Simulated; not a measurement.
# Cs2PdC2, r2SCAN: a self-consistent calculation at fixed positions

Program: an electronic-structure code (development build), plane waves with its own PAW datasets. The cell is strained, with displaced atoms. It was generated, and needn't be a real material.

## Input

Lengths are in Å, energies in eV and positions fractional. Keys for the starting density, mixing and convergence are left out.

```yaml
crystal:
  lattice:
    - [2.786386, 4.937701, 0.056701]
    - [-2.723557, 4.901427, 0.025317]
    - [0.029564, 0.044608, 5.496865]
  atoms:
    - { symbol: Cs, position: [0.388596, 0.298824, 0.264139] }
    - { symbol: Cs, position: [0.660651, 0.677181, 0.723232] }
    - { symbol: Pd, position: [0.991252, 0.023909, 0.009061] }
    - { symbol: C, position: [0.974998, 0.013668, 0.385686] }
    - { symbol: C, position: [0.000297, 0.992197, 0.621287] }
kpoints:
  mp_grid: { grid: [4, 4, 4], shift: [0.0, 0.0, 0.0] }
magnetization:
  spin_polarized: false
scf:
  occupations: { method: tetrahedron }
  lower_state_search: "off"
hamiltonian:
  pseudopotentials: { kind: paw }
  xc: r2scan
basis:
  ecutwfc: 500
```

## Result

- Free energy: -18860.7959 eV per cell, -3772.1592 eV per atom (its zero depends on the PAW datasets)
- Valence electrons: 44
- k-points at the start of the run: 36
- Spin: not polarised

Electrons near each atom are the smooth valence density's integral over a sphere (radii in Å: Cs 1.40, Pd 1.40, C 1.06). The spheres may overlap, only waves up to 11 Å⁻¹ are summed, and the values aren't ionic charges.

| Atom | Electrons |
|---|---|
| Cs 1 | 6.70 |
| Cs 2 | 6.69 |
| Pd 3 | 17.41 |
| C 4 | 4.14 |
| C 5 | 4.10 |

Long-wave Fourier components of the smooth valence density, as its integral over the cell times exp(-iG·r), in electrons:

| h k l | d, Å | Re | Im |
|---|---|---|---|
| 0 0 1 | 5.496 | 9.01 | -0.85 |
| 1 1 0 | 4.919 | 16.8 | -0.64 |
| 1 0 0 | 4.833 | 14.6 | 2.48 |
| 0 1 0 | 4.781 | 17.5 | -2.70 |
| 1 1 1 | 3.695 | 17.2 | -2.50 |
| 1 0 1 | 3.662 | 3.97 | 0.38 |
| 1 1 -1 | 3.636 | 2.34 | -0.05 |
| 0 1 -1 | 3.610 | 17.3 | -0.98 |
| 0 1 1 | 3.604 | 1.48 | -3.36 |
| 1 0 -1 | 3.598 | 15.5 | -0.24 |
| 2 1 0 | 2.834 | 20.2 | -1.01 |
| 1 2 0 | 2.802 | 19.9 | -2.51 |
| 1 -1 0 | 2.755 | 19.1 | 1.57 |
| 0 0 2 | 2.748 | 6.55 | -1.65 |

This state isn't known to be the ground state.
